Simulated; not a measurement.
# Mo2O6Sr2, r2SCAN: a self-consistent calculation at fixed positions

Program: an electronic-structure code (development build), plane waves with its own PAW datasets. The cell is a known structure type with other elements put in, at an estimated volume. It was generated, and needn't be a real material.

## Input

Lengths are in Å, energies in eV and positions fractional. Keys for the starting density, mixing and convergence are left out.

```yaml
crystal:
  lattice:
    - [0.0, 3.96473307, 3.96473307]
    - [3.96473307, 0.0, 3.96473307]
    - [3.96473307, 3.96473307, 0.0]
  atoms:
    - { symbol: Mo, position: [0.0, 0.0, 0.0], spin: 2.0 }
    - { symbol: Mo, position: [0.5, 0.5, 0.5], spin: 2.0 }
    - { symbol: O, position: [0.75, 0.25, 0.25] }
    - { symbol: O, position: [0.25, 0.75, 0.75] }
    - { symbol: O, position: [0.25, 0.75, 0.25] }
    - { symbol: O, position: [0.75, 0.25, 0.75] }
    - { symbol: O, position: [0.25, 0.25, 0.75] }
    - { symbol: O, position: [0.75, 0.75, 0.25] }
    - { symbol: Sr, position: [0.25, 0.25, 0.25] }
    - { symbol: Sr, position: [0.75, 0.75, 0.75] }
kpoints:
  mp_grid: { grid: [4, 4, 4], shift: [0.0, 0.0, 0.0] }
magnetization:
  spin_polarized: true
scf:
  occupations: { method: fermi_dirac }
hamiltonian:
  pseudopotentials: { kind: paw }
  xc: r2scan
basis:
  ecutwfc: 500
```

## Result

- Free energy: -20467.6930 eV per cell, -2046.7693 eV per atom (its zero depends on the PAW datasets)
- Energy extrapolated to zero smearing: -20467.6352 eV per cell
- Valence electrons: 84
- k-points at the start of the run: 36 (the crystal's symmetry wasn't imposed)
- Spin: collinear
- Total spin moment of the cell: about 0.0 μB

Electrons near each atom are the smooth valence density's integral over a sphere (radii in Å: Mo 1.40, O 0.95, Sr 1.40). The spheres may overlap, only waves up to 11 Å⁻¹ are summed, and the values aren't ionic charges. The spin moments are the program's own, from other spheres that don't overlap.

| Atom | Electrons | Spin moment, μB |
|---|---|---|
| Mo 1 | 13.43 | 0.61 |
| Mo 2 | 13.43 | -0.61 |
| O 3 | 5.80 | 0.00 |
| O 4 | 5.80 | 0.00 |
| O 5 | 5.80 | 0.00 |
| O 6 | 5.80 | 0.00 |
| O 7 | 5.80 | 0.00 |
| O 8 | 5.80 | 0.00 |
| Sr 9 | 8.02 | 0.00 |
| Sr 10 | 8.02 | 0.00 |

Long-wave Fourier components of the smooth valence density, as its integral over the cell times exp(-iG·r), in electrons:

| h k l | d, Å | Re | Im |
|---|---|---|---|
| 1 1 0 | 3.965 | 17.3 | 0.00 |
| 0 1 1 | 3.965 | 17.3 | 0.00 |
| 1 0 1 | 3.965 | 17.3 | 0.00 |
| 1 -1 0 | 2.804 | 14.0 | 0.00 |
| 0 1 -1 | 2.804 | 14.0 | 0.00 |
| 1 0 -1 | 2.804 | 14.0 | 0.00 |
| 1 1 2 | 2.804 | 14.0 | 0.00 |
| 1 2 1 | 2.804 | 14.0 | 0.00 |
| 2 1 1 | 2.804 | 14.0 | 0.00 |
| 0 2 0 | 2.289 | -16.9 | 0.00 |
| 2 0 0 | 2.289 | -16.9 | 0.00 |
| 2 2 2 | 2.289 | -16.9 | 0.00 |
| 0 0 2 | 2.289 | -16.9 | 0.00 |
| 2 2 0 | 1.982 | 31.0 | 0.00 |

This state isn't known to be the ground state.
